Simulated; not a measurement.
# ReO6MgSr2, r2SCAN: a self-consistent calculation at fixed positions

Program: an electronic-structure code (development build), plane waves with its own PAW datasets. The cell is strained, with displaced atoms. It was generated, and needn't be a real material.

## Input

Lengths are in Å, energies in eV and positions fractional. Keys for the starting density, mixing and convergence are left out.

```yaml
crystal:
  lattice:
    - [-0.07483, 5.679241, -0.010163]
    - [5.588128, -0.07483, -0.003973]
    - [2.759475, 2.809433, -4.050917]
  atoms:
    - { symbol: Re, position: [0.005147, 0.014561, 0.995972], spin: 2.0 }
    - { symbol: O, position: [0.252366, 0.24705, 0.017728] }
    - { symbol: O, position: [0.272172, 0.764488, 0.986633] }
    - { symbol: O, position: [0.772903, 0.773365, 0.968813] }
    - { symbol: O, position: [0.737767, 0.227785, 0.020538] }
    - { symbol: Mg, position: [0.511214, 0.484045, 0.013496] }
    - { symbol: O, position: [0.237442, 0.231853, 0.516286] }
    - { symbol: O, position: [0.746911, 0.740221, 0.493798] }
    - { symbol: Sr, position: [0.747502, 0.255381, 0.498455] }
    - { symbol: Sr, position: [0.252086, 0.74291, 0.494875] }
kpoints:
  mp_grid: { grid: [4, 4, 5], shift: [0.5, 0.5, 0.0] }
magnetization:
  spin_polarized: true
scf:
  occupations: { method: fermi_dirac, width: 0.0501 }
hamiltonian:
  pseudopotentials: { kind: paw }
  xc: r2scan
basis:
  ecutwfc: 500
```

## Result

- Free energy: -23339.5323 eV per cell, -2333.9532 eV per atom (its zero depends on the PAW datasets)
- Energy extrapolated to zero smearing: -23339.5231 eV per cell
- Valence electrons: 81
- k-points at the start of the run: 40
- Spin: collinear
- Total spin moment of the cell: about 1.0 μB

Electrons near each atom are the smooth valence density's integral over a sphere (radii in Å: Re 1.40, O 0.95, Mg 1.40, Sr 1.40). The spheres may overlap, only waves up to 11 Å⁻¹ are summed, and the values aren't ionic charges. The spin moments are the program's own, from other spheres that don't overlap.

| Atom | Electrons | Spin moment, μB |
|---|---|---|
| Re 1 | 14.10 | 0.48 |
| O 2 | 5.74 | 0.02 |
| O 3 | 5.68 | 0.01 |
| O 4 | 5.74 | 0.01 |
| O 5 | 5.76 | 0.04 |
| Mg 6 | 10.04 | 0.00 |
| O 7 | 5.75 | 0.03 |
| O 8 | 5.70 | 0.02 |
| Sr 9 | 7.99 | 0.00 |
| Sr 10 | 7.99 | 0.00 |

Long-wave Fourier components of the smooth valence density, as its integral over the cell times exp(-iG·r), in electrons:

| h k l | d, Å | Re | Im |
|---|---|---|---|
| 1 0 1 | 4.655 | 2.35 | 1.19 |
| 1 0 0 | 4.639 | 2.39 | 0.21 |
| 0 1 1 | 4.600 | 3.17 | -0.75 |
| 0 1 0 | 4.593 | 4.59 | -1.73 |
| 0 0 1 | 4.044 | 16.1 | -0.14 |
| 1 -1 0 | 4.036 | 16.1 | -0.68 |
| 1 1 1 | 3.930 | 16.1 | 0.08 |
| 1 -1 1 | 2.859 | 14.1 | 0.56 |
| 1 -1 -1 | 2.855 | 14.4 | -0.72 |
| 2 0 1 | 2.839 | 14.3 | 0.69 |
| 1 1 2 | 2.823 | 14.4 | -1.69 |
| 1 1 0 | 2.813 | 14.1 | -0.67 |
| 0 2 1 | 2.793 | 13.8 | 1.67 |
| 2 -1 1 | 2.441 | -0.86 | 2.46 |

This state isn't known to be the ground state.
